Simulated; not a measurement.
# CdIr2Cl2, PBEsol: a self-consistent calculation at fixed positions

Program: an electronic-structure code (development build), plane waves with its own PAW datasets. The cell is a known structure type with other elements put in, at an estimated volume. It was generated, and needn't be a real material.

## Input

Lengths are in Å, energies in eV and positions fractional. Keys for the starting density, mixing and convergence are left out.

```yaml
crystal:
  lattice:
    - [4.372337, 4.372337, 0.0]
    - [4.372337, -4.372337, 0.0]
    - [0.0, 0.0, -4.224036]
  atoms:
    - { symbol: Cd, position: [0.0, 0.0, 0.0] }
    - { symbol: Ir, position: [0.25, 0.75, 0.0] }
    - { symbol: Ir, position: [0.75, 0.25, 0.0] }
    - { symbol: Cl, position: [0.233, 0.233, 0.5] }
    - { symbol: Cl, position: [0.767, 0.767, 0.5] }
kpoints:
  mp_grid: { grid: [3, 3, 4], shift: [0.0, 0.0, 0.0] }
magnetization:
  spin_polarized: false
scf:
  occupations: { method: fermi_dirac }
  lower_state_search: "off"
hamiltonian:
  pseudopotentials: { kind: paw }
  xc: pbesol
basis:
  ecutwfc: 420
```

## Result

- Free energy: -33889.2841 eV per cell, -6777.8568 eV per atom (its zero depends on the PAW datasets)
- Energy extrapolated to zero smearing: -33888.9934 eV per cell
- Valence electrons: 68
- k-points at the start of the run: 12
- Spin: not polarised

Electrons near each atom are the smooth valence density's integral over a sphere (radii in Å: Cd 1.40, Ir 1.40, Cl 1.28). The spheres may overlap, only waves up to 11 Å⁻¹ are summed, and the values aren't ionic charges.

| Atom | Electrons |
|---|---|
| Cd 1 | 19.55 |
| Ir 2 | 15.64 |
| Ir 3 | 15.64 |
| Cl 4 | 6.00 |
| Cl 5 | 6.00 |

Long-wave Fourier components of the smooth valence density, as its integral over the cell times exp(-iG·r), in electrons:

| h k l | d, Å | Re | Im |
|---|---|---|---|
| 0 1 0 | 6.183 | 19.3 | 0.00 |
| 1 0 0 | 6.183 | 19.3 | 0.00 |
| 1 1 0 | 4.372 | 32.1 | 0.00 |
| 1 -1 0 | 4.372 | 0.51 | 0.00 |
| 0 0 1 | 4.224 | 31.5 | 0.00 |
| 0 1 1 | 3.488 | 13.9 | 0.00 |
| 0 1 -1 | 3.488 | 13.9 | 0.00 |
| 1 0 1 | 3.488 | 13.9 | 0.00 |
| 1 0 -1 | 3.488 | 13.9 | 0.00 |
| 0 2 0 | 3.092 | -13.8 | 0.00 |
| 2 0 0 | 3.092 | -13.8 | 0.00 |
| 1 1 1 | 3.038 | 40.6 | 0.00 |
| 1 1 -1 | 3.038 | 40.6 | 0.00 |
| 1 -1 1 | 3.038 | -13.6 | 0.00 |

This state isn't known to be the ground state.
